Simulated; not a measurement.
# Cu2Ge7Tb4, PBE: a self-consistent calculation at fixed positions

Program: an electronic-structure code (development build), plane waves with its own PAW datasets. The cell is a crystal's, with a point defect. It was generated, and needn't be a real material.

## Input

Lengths are in Å, energies in eV and positions fractional. Keys for the starting density, mixing and convergence are left out.

```yaml
crystal:
  lattice:
    - [3.998825, 0.008186, -0.048972]
    - [1.963536, -17.094465, 0.187361]
    - [0.048855, 0.048222, -3.923019]
  atoms:
    - { symbol: Cu, position: [0.768122, 0.500123, 0.753896] }
    - { symbol: Cu, position: [0.244198, 0.497295, 0.249763] }
    - { symbol: Ge, position: [0.474813, 0.050417, 0.747166] }
    - { symbol: Ge, position: [0.536828, 0.94917, 0.233411] }
    - { symbol: Ge, position: [0.191645, 0.592956, 0.752671] }
    - { symbol: Ge, position: [0.790348, 0.405781, 0.246638] }
    - { symbol: Ge, position: [0.88217, 0.22978, 0.730868] }
    - { symbol: Ge, position: [0.120262, 0.769761, 0.26616] }
    - { symbol: Ge, position: [0.624817, 0.768184, 0.745976] }
    - { symbol: Tb, position: [0.333467, 0.349732, 0.746189] }
    - { symbol: Tb, position: [0.677127, 0.652211, 0.271573] }
    - { symbol: Tb, position: [0.049271, 0.903097, 0.756168] }
    - { symbol: Tb, position: [0.955049, 0.097713, 0.240926] }
kpoints:
  mp_grid: { grid: [5, 1, 5], shift: [0.0, 0.5, 0.0] }
magnetization:
  spin_polarized: false
scf:
  occupations: { method: fermi_dirac }
  lower_state_search: "off"
hamiltonian:
  pseudopotentials: { kind: paw }
  xc: pbe
basis:
  ecutwfc: 420
```

## Result

- Free energy: -83074.8508 eV per cell, -6390.3731 eV per atom (its zero depends on the PAW datasets)
- Energy extrapolated to zero smearing: -83073.2923 eV per cell
- Valence electrons: 212
- k-points at the start of the run: 13
- Spin: not polarised

Electrons near each atom are the smooth valence density's integral over a sphere (radii in Å: Cu 1.40, Ge 1.40, Tb 1.40). The spheres may overlap, only waves up to 11 Å⁻¹ are summed, and the values aren't ionic charges.

| Atom | Electrons |
|---|---|
| Cu 1 | 18.61 |
| Cu 2 | 18.62 |
| Ge 3 | 13.07 |
| Ge 4 | 13.06 |
| Ge 5 | 13.06 |
| Ge 6 | 13.11 |
| Ge 7 | 12.78 |
| Ge 8 | 12.96 |
| Ge 9 | 12.96 |
| Tb 10 | 16.90 |
| Tb 11 | 17.00 |
| Tb 12 | 16.98 |
| Tb 13 | 16.91 |

Long-wave Fourier components of the smooth valence density, as its integral over the cell times exp(-iG·r), in electrons:

| h k l | d, Å | Re | Im |
|---|---|---|---|
| 0 1 0 | 17.095 | -20.5 | 13.4 |
| 0 2 0 | 8.547 | 30.1 | 3.73 |
| 0 3 0 | 5.698 | -6.55 | -12.9 |
| 0 4 0 | 4.274 | 8.69 | -3.18 |
| 1 0 0 | 3.973 | 9.42 | 8.97 |
| 1 1 0 | 3.969 | 3.89 | -5.79 |
| 0 0 1 | 3.921 | -1.81 | 11.3 |
| 0 1 -1 | 3.843 | -9.56 | -2.25 |
| 0 1 1 | 3.802 | 13.8 | 0.10 |
| 1 -1 0 | 3.777 | -0.39 | 7.63 |
| 1 2 0 | 3.768 | 3.75 | -11.2 |
| 0 2 -1 | 3.598 | 18.8 | 11.7 |
| 0 2 1 | 3.531 | -8.55 | -7.63 |
| 1 -2 0 | 3.457 | -17.0 | -3.56 |

This state isn't known to be the ground state.
